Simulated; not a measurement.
# Br2MoNaF6, PBE with spin-orbit coupling: a self-consistent calculation at fixed positions

Program: an electronic-structure code (development build), plane waves with its own PAW datasets. The cell is a known structure type with other elements put in, then strained and with its atoms displaced. It was generated, and needn't be a real material.

## Input

Lengths are in Å, energies in eV and positions fractional. Keys for the starting density, mixing and convergence are left out.

```yaml
crystal:
  lattice:
    - [-0.057279, 3.895273, 4.026901]
    - [4.106139, -0.069333, 4.038955]
    - [4.185626, 3.986814, -0.14882]
  atoms:
    - { symbol: Br, position: [0.269709, 0.224009, 0.243581] }
    - { symbol: Br, position: [0.760286, 0.73556, 0.76022] }
    - { symbol: Mo, position: [0.996387, 0.994463, 0.998566] }
    - { symbol: Na, position: [0.479513, 0.479551, 0.513214] }
    - { symbol: F, position: [0.7955, 0.221921, 0.245095] }
    - { symbol: F, position: [0.226493, 0.744053, 0.224842] }
    - { symbol: F, position: [0.262146, 0.771966, 0.729035] }
    - { symbol: F, position: [0.757883, 0.249337, 0.763351] }
    - { symbol: F, position: [0.210805, 0.268984, 0.765763] }
    - { symbol: F, position: [0.757591, 0.796097, 0.238882] }
kpoints:
  mp_grid: { grid: [4, 4, 4], shift: [0.5, 0.0, 0.0] }
magnetization:
  noncollinear: true
  spin_orbit: true
scf:
  occupations: { method: fermi_dirac }
hamiltonian:
  pseudopotentials: { kind: paw_fr }
  xc: pbe
basis:
  ecutwfc: 420
```

## Result

- Free energy: -16860.1539 eV per cell, -1686.0154 eV per atom (its zero depends on the PAW datasets)
- Energy extrapolated to zero smearing: -16860.0285 eV per cell
- Valence electrons: 79
- k-points at the start of the run: 32
- Spin: spinor wavefunctions, with every site's spin moment under 0.01 μB

Electrons near each atom are the smooth valence density's integral over a sphere (radii in Å: Br 1.40, Mo 1.40, Na 1.40, F 0.96). The spheres may overlap, only waves up to 11 Å⁻¹ are summed, and the values aren't ionic charges.

| Atom | Electrons |
|---|---|
| Br 1 | 5.93 |
| Br 2 | 5.92 |
| Mo 3 | 13.44 |
| Na 4 | 8.74 |
| F 5 | 6.66 |
| F 6 | 6.74 |
| F 7 | 6.65 |
| F 8 | 6.72 |
| F 9 | 6.69 |
| F 10 | 6.73 |

Long-wave Fourier components of the smooth valence density, as its integral over the cell times exp(-iG·r), in electrons:

| h k l | d, Å | Re | Im |
|---|---|---|---|
| 0 0 1 | 4.838 | 5.19 | 0.80 |
| 0 1 0 | 4.718 | 5.82 | -0.83 |
| 1 0 0 | 4.691 | 6.73 | -0.77 |
| 1 1 1 | 4.609 | 6.82 | -0.59 |
| 0 1 1 | 4.173 | 20.1 | -3.44 |
| 1 1 0 | 4.103 | 20.2 | 2.30 |
| 1 0 1 | 3.973 | 20.4 | 0.33 |
| 1 0 -1 | 2.975 | 9.27 | 2.83 |
| 0 1 -1 | 2.913 | 8.45 | 3.85 |
| 1 1 2 | 2.884 | 8.87 | -1.69 |
| 1 2 1 | 2.879 | 8.40 | 8.64 |
| 1 -1 0 | 2.871 | 8.25 | 3.67 |
| 2 1 1 | 2.799 | 8.40 | -1.80 |
| 0 1 2 | 2.537 | 2.22 | 0.48 |

A later search on this cell and these settings reached a state 5.4 meV per atom lower, so the state above isn't the ground state.
